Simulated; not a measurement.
# As4Mn4O14, a composed functional: a self-consistent calculation at fixed positions

Program: an electronic-structure code (development build), plane waves with its own PAW datasets. The cell is strained, with displaced atoms. It was generated, and needn't be a real material.

## Input

Lengths are in Å, energies in eV and positions fractional. Keys for the starting density, mixing and convergence are left out.

```yaml
crystal:
  lattice:
    - [3.510558, 4.632868, -0.100848]
    - [2.184226, -4.566714, 4.89833]
    - [4.363273, -4.334164, -4.772105]
  atoms:
    - { symbol: As, position: [0.779876, 0.675339, 0.091142], spin: 0.0 }
    - { symbol: As, position: [0.78526, 0.196042, 0.590541], spin: 0.0 }
    - { symbol: As, position: [0.258535, 0.839898, 0.407013], spin: 0.0 }
    - { symbol: As, position: [0.247585, 0.31004, 0.907663], spin: 0.0 }
    - { symbol: Mn, position: [0.688195, 0.654089, 0.635069], spin: 4.5 }
    - { symbol: Mn, position: [0.688557, 0.164248, 0.168685], spin: -4.5 }
    - { symbol: Mn, position: [0.318499, 0.850212, 0.833596], spin: 4.5 }
    - { symbol: Mn, position: [0.331443, 0.342304, 0.35632], spin: -4.5 }
    - { symbol: O, position: [0.614472, 0.96443, 0.664353], spin: 0.0 }
    - { symbol: O, position: [0.630735, 0.441507, 0.184615], spin: 0.0 }
    - { symbol: O, position: [0.391957, 0.561105, 0.820802], spin: 0.0 }
    - { symbol: O, position: [0.387994, 0.055551, 0.324581], spin: 0.0 }
    - { symbol: O, position: [0.010167, 0.744258, 0.24868], spin: 0.0 }
    - { symbol: O, position: [0.984254, 0.24435, 0.751902], spin: 0.0 }
    - { symbol: O, position: [0.635739, 0.829561, 0.060553], spin: 0.0 }
    - { symbol: O, position: [0.599882, 0.366188, 0.570814], spin: 0.0 }
    - { symbol: O, position: [0.068876, 0.802639, 0.581458], spin: 0.0 }
    - { symbol: O, position: [0.076332, 0.315248, 0.096622], spin: 0.0 }
    - { symbol: O, position: [0.39324, 0.63797, 0.438242], spin: 0.0 }
    - { symbol: O, position: [0.410424, 0.151756, 0.941549], spin: 0.0 }
    - { symbol: O, position: [0.918185, 0.683828, 0.915883], spin: 0.0 }
    - { symbol: O, position: [0.934571, 0.199557, 0.424065], spin: 0.0 }
kpoints:
  mp_grid: { grid: [4, 3, 3], shift: [0.0, 0.0, 0.5] }
magnetization:
  spin_polarized: true
scf:
  occupations: { method: methfessel_paxton, width: 0.1294 }
hamiltonian:
  pseudopotentials: { kind: paw }
  xc: { exchange: r2scan, correlation: pbe }
basis:
  ecutwfc: 500
```

## Result

- Free energy: -43027.6774 eV per cell, -1955.8035 eV per atom (its zero depends on the PAW datasets)
- Energy extrapolated to zero smearing: -43027.6774 eV per cell
- Valence electrons: 204
- k-points at the start of the run: 19
- Spin: collinear

Electrons near each atom are the smooth valence density's integral over a sphere (radii in Å: As 1.40, Mn 1.40, O 0.95). The spheres may overlap, only waves up to 11 Å⁻¹ are summed, and the values aren't ionic charges. The spin moments are the program's own, from other spheres that don't overlap.

| Atom | Electrons | Spin moment, μB |
|---|---|---|
| As 1 | 17.38 | 0.00 |
| As 2 | 16.99 | 0.00 |
| As 3 | 16.35 | 0.00 |
| As 4 | 15.61 | 0.00 |
| Mn 5 | 13.96 | 4.10 |
| Mn 6 | 13.88 | -4.20 |
| Mn 7 | 13.75 | 4.26 |
| Mn 8 | 13.93 | -4.23 |
| O 9 | 5.86 | 0.03 |
| O 10 | 5.86 | -0.05 |
| O 11 | 5.74 | 0.02 |
| O 12 | 6.03 | -0.03 |
| O 13 | 5.94 | 0.00 |
| O 14 | 6.01 | 0.00 |
| O 15 | 5.94 | 0.00 |
| O 16 | 5.74 | 0.00 |
| O 17 | 5.74 | 0.03 |
| O 18 | 5.64 | -0.02 |
| O 19 | 5.71 | 0.01 |
| O 20 | 5.80 | 0.01 |
| O 21 | 5.86 | 0.02 |
| O 22 | 5.88 | -0.03 |

Long-wave Fourier components of the smooth valence density, as its integral over the cell times exp(-iG·r), in electrons:

| h k l | d, Å | Re | Im |
|---|---|---|---|
| 0 0 1 | 7.724 | -4.87 | -0.94 |
| 0 1 0 | 6.599 | -1.83 | -2.67 |
| 1 0 0 | 5.454 | -19.5 | 2.47 |
| 0 1 1 | 5.232 | -15.1 | 1.66 |
| 1 -1 0 | 5.131 | 0.15 | -5.60 |
| 0 1 -1 | 4.827 | 3.73 | 0.37 |
| 1 0 -1 | 4.590 | 1.22 | 0.29 |
| 1 -1 -1 | 4.535 | 29.1 | -3.17 |
| 1 0 1 | 4.331 | 4.24 | 1.00 |
| 1 -1 1 | 4.053 | -1.18 | -2.13 |
| 0 0 2 | 3.862 | 4.09 | -1.09 |
| 1 1 0 | 3.647 | 0.18 | -3.73 |
| 0 1 2 | 3.458 | -1.16 | 5.98 |
| 1 -2 0 | 3.365 | -79.4 | -0.20 |

This state isn't known to be the ground state.
